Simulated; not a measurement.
# Se2Pt, PBE: a self-consistent calculation at fixed positions

Program: an electronic-structure code (development build), plane waves with its own PAW datasets. The cell matches entry 1537202 of the Crystallography Open Database, at 1.047 times its volume per atom.

## Input

Lengths are in Å, energies in eV and positions fractional. Keys for the starting density, mixing and convergence are left out.

```yaml
crystal:
  lattice:
    - [3.785718, 0.0, 0.0]
    - [-1.892859, 3.278529, 0.0]
    - [0.0, 0.0, 5.10947]
  atoms:
    - { symbol: Se, position: [0.3333, 0.6667, 0.255] }
    - { symbol: Se, position: [0.6667, 0.3333, 0.745] }
    - { symbol: Pt, position: [0.0, 0.0, 0.0] }
kpoints:
  mp_grid: { grid: [6, 6, 4], shift: [0.0, 0.0, 0.5] }
magnetization:
  spin_polarized: false
scf:
  occupations: { method: fermi_dirac }
  lower_state_search: "off"
hamiltonian:
  pseudopotentials: { kind: paw }
  xc: pbe
basis:
  ecutwfc: 420
```

## Result

- Free energy: -23462.3312 eV per cell, -7820.7771 eV per atom (its zero depends on the PAW datasets)
- Energy extrapolated to zero smearing: -23462.3174 eV per cell
- Valence electrons: 50
- k-points at the start of the run: 42
- Spin: not polarised

Electrons near each atom are the smooth valence density's integral over a sphere (radii in Å: Se 1.40, Pt 1.40). The spheres may overlap, only waves up to 11 Å⁻¹ are summed, and the values aren't ionic charges.

| Atom | Electrons |
|---|---|
| Se 1 | 14.98 |
| Se 2 | 14.98 |
| Pt 3 | 17.10 |

Long-wave Fourier components of the smooth valence density, as its integral over the cell times exp(-iG·r), in electrons:

| h k l | d, Å | Re | Im |
|---|---|---|---|
| 0 0 1 | 5.109 | 14.0 | 0.00 |
| 0 1 0 | 3.279 | 0.25 | 0.00 |
| 1 0 0 | 3.279 | 0.25 | 0.00 |
| 1 -1 0 | 3.279 | 0.24 | 0.00 |
| 0 1 1 | 2.759 | 28.0 | 0.00 |
| 0 1 -1 | 2.759 | -7.46 | 0.00 |
| 1 0 1 | 2.759 | -7.46 | 0.00 |
| 1 0 -1 | 2.759 | 28.0 | 0.00 |
| 1 -1 1 | 2.759 | 28.0 | 0.00 |
| 1 -1 -1 | 2.759 | -7.46 | 0.00 |
| 0 0 2 | 2.555 | -10.1 | 0.00 |
| 0 1 2 | 2.015 | 13.3 | 0.00 |
| 0 1 -2 | 2.015 | 15.1 | 0.00 |
| 1 0 2 | 2.015 | 15.1 | 0.00 |

This state isn't known to be the ground state.
